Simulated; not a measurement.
# Yb4Ge4Ir2, PBE: a self-consistent calculation at fixed positions

Program: an electronic-structure code (development build), plane waves with its own PAW datasets. The cell is disordered. It was generated, and needn't be a real material.

## Input

Lengths are in Å, energies in eV and positions fractional. Keys for the starting density, mixing and convergence are left out.

```yaml
crystal:
  lattice:
    - [6.478506, -0.855012, -0.305123]
    - [0.028382, 5.344426, -0.827694]
    - [0.008802, -0.083924, 5.87834]
  atoms:
    - { symbol: Yb, position: [0.449139, 0.401162, 0.755295] }
    - { symbol: Yb, position: [0.836582, 0.271177, 0.106341] }
    - { symbol: Ge, position: [0.443483, 0.903683, 0.773997] }
    - { symbol: Ge, position: [0.673283, 0.902563, 0.438334] }
    - { symbol: Ge, position: [0.788239, 0.823997, 0.802824] }
    - { symbol: Ge, position: [0.12318, 0.048059, 0.842958] }
    - { symbol: Ir, position: [0.166855, 0.662386, 0.036432] }
    - { symbol: Ir, position: [0.048634, 0.875962, 0.427961] }
    - { symbol: Yb, position: [0.943048, 0.388377, 0.627387] }
    - { symbol: Yb, position: [0.382737, 0.147556, 0.234084] }
kpoints:
  mp_grid: { grid: [3, 4, 3], shift: [0.0, 0.5, 0.0] }
magnetization:
  spin_polarized: false
scf:
  occupations: { method: fermi_dirac }
  lower_state_search: "off"
hamiltonian:
  pseudopotentials: { kind: paw }
  xc: pbe
basis:
  ecutwfc: 420
```

## Result

- Free energy: -96229.3041 eV per cell, -9622.9304 eV per atom (its zero depends on the PAW datasets)
- Energy extrapolated to zero smearing: -96229.0996 eV per cell
- Valence electrons: 186
- k-points at the start of the run: 18
- Spin: not polarised

Electrons near each atom are the smooth valence density's integral over a sphere (radii in Å: Yb 1.40, Ge 1.40, Ir 1.40). The spheres may overlap, only waves up to 11 Å⁻¹ are summed, and the values aren't ionic charges.

| Atom | Electrons |
|---|---|
| Yb 1 | 22.29 |
| Yb 2 | 22.23 |
| Ge 3 | 13.38 |
| Ge 4 | 13.16 |
| Ge 5 | 13.39 |
| Ge 6 | 13.57 |
| Ir 7 | 15.99 |
| Ir 8 | 16.03 |
| Yb 9 | 22.28 |
| Yb 10 | 22.25 |

Long-wave Fourier components of the smooth valence density, as its integral over the cell times exp(-iG·r), in electrons:

| h k l | d, Å | Re | Im |
|---|---|---|---|
| 1 0 0 | 6.484 | 11.1 | -2.54 |
| 0 0 1 | 5.784 | 7.15 | 22.2 |
| 0 1 0 | 5.290 | 16.8 | -19.3 |
| 1 0 -1 | 4.461 | -1.19 | -8.17 |
| 1 -1 0 | 4.378 | -11.1 | -10.4 |
| 0 1 -1 | 4.292 | 5.72 | 9.96 |
| 1 0 1 | 4.185 | -4.76 | -14.6 |
| 1 1 0 | 3.867 | -4.43 | 0.40 |
| 1 -1 1 | 3.672 | -24.8 | 18.9 |
| 0 1 1 | 3.604 | -15.4 | -26.8 |
| 1 1 -1 | 3.492 | 10.2 | -2.13 |
| 1 -1 -1 | 3.333 | 2.94 | -22.4 |
| 2 0 0 | 3.242 | 17.1 | 31.2 |
| 1 1 1 | 2.994 | 26.5 | 0.86 |

This state isn't known to be the ground state.
